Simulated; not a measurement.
# BiRb2NaF6, PBE: a self-consistent calculation at fixed positions

Program: an electronic-structure code (development build), plane waves with its own PAW datasets. The cell is strained, with displaced atoms. It was generated, and needn't be a real material.

## Input

Lengths are in Å, energies in eV and positions fractional. Keys for the starting density, mixing and convergence are left out.

```yaml
crystal:
  lattice:
    - [0.011665, 4.445101, 4.388423]
    - [4.344425, -0.002391, 4.402478]
    - [4.283725, 4.398457, 0.058309]
  atoms:
    - { symbol: Bi, position: [0.001347, 0.019761, 0.984372] }
    - { symbol: Rb, position: [0.254193, 0.250739, 0.288771] }
    - { symbol: Rb, position: [0.761767, 0.749606, 0.727214] }
    - { symbol: Na, position: [0.481348, 0.514578, 0.529435] }
    - { symbol: F, position: [0.741142, 0.241605, 0.236074] }
    - { symbol: F, position: [0.231395, 0.75212, 0.261628] }
    - { symbol: F, position: [0.258063, 0.751349, 0.754771] }
    - { symbol: F, position: [0.758232, 0.243453, 0.752364] }
    - { symbol: F, position: [0.251193, 0.225728, 0.774927] }
    - { symbol: F, position: [0.775504, 0.737763, 0.262891] }
kpoints:
  mp_grid: { grid: [4, 4, 4], shift: [0.0, 0.5, 0.5] }
magnetization:
  spin_polarized: false
scf:
  occupations: { method: fermi_dirac, width: 0.0284 }
  lower_state_search: "off"
hamiltonian:
  pseudopotentials: { kind: paw }
  xc: pbe
basis:
  ecutwfc: 420
```

## Result

- Free energy: -25275.9857 eV per cell, -2527.5986 eV per atom (its zero depends on the PAW datasets)
- Energy extrapolated to zero smearing: -25275.9857 eV per cell
- Valence electrons: 84
- k-points at the start of the run: 32
- Spin: not polarised

Electrons near each atom are the smooth valence density's integral over a sphere (radii in Å: Bi 1.40, Rb 1.40, Na 1.40, F 0.96). The spheres may overlap, only waves up to 11 Å⁻¹ are summed, and the values aren't ionic charges.

| Atom | Electrons |
|---|---|
| Bi 1 | 13.12 |
| Rb 2 | 7.47 |
| Rb 3 | 7.47 |
| Na 4 | 8.63 |
| F 5 | 6.75 |
| F 6 | 6.71 |
| F 7 | 6.75 |
| F 8 | 6.74 |
| F 9 | 6.78 |
| F 10 | 6.72 |

Long-wave Fourier components of the smooth valence density, as its integral over the cell times exp(-iG·r), in electrons:

| h k l | d, Å | Re | Im |
|---|---|---|---|
| 0 1 0 | 5.071 | 4.68 | -0.48 |
| 1 1 1 | 5.066 | 9.11 | 0.70 |
| 1 0 0 | 5.047 | 5.29 | -1.06 |
| 0 0 1 | 4.976 | 1.92 | 2.56 |
| 1 0 1 | 4.423 | 18.7 | -0.41 |
| 1 1 0 | 4.366 | 18.8 | -0.06 |
| 0 1 1 | 4.308 | 18.8 | -2.78 |
| 2 1 1 | 3.123 | 12.4 | 0.21 |
| 1 -1 0 | 3.103 | 12.0 | -0.32 |
| 1 2 1 | 3.092 | 12.1 | -4.77 |
| 0 1 -1 | 3.091 | 12.2 | -4.06 |
| 1 1 2 | 3.068 | 11.1 | -5.71 |
| 1 0 -1 | 3.041 | 11.5 | 1.92 |
| 2 0 1 | 2.669 | -0.38 | -0.32 |

This state isn't known to be the ground state.
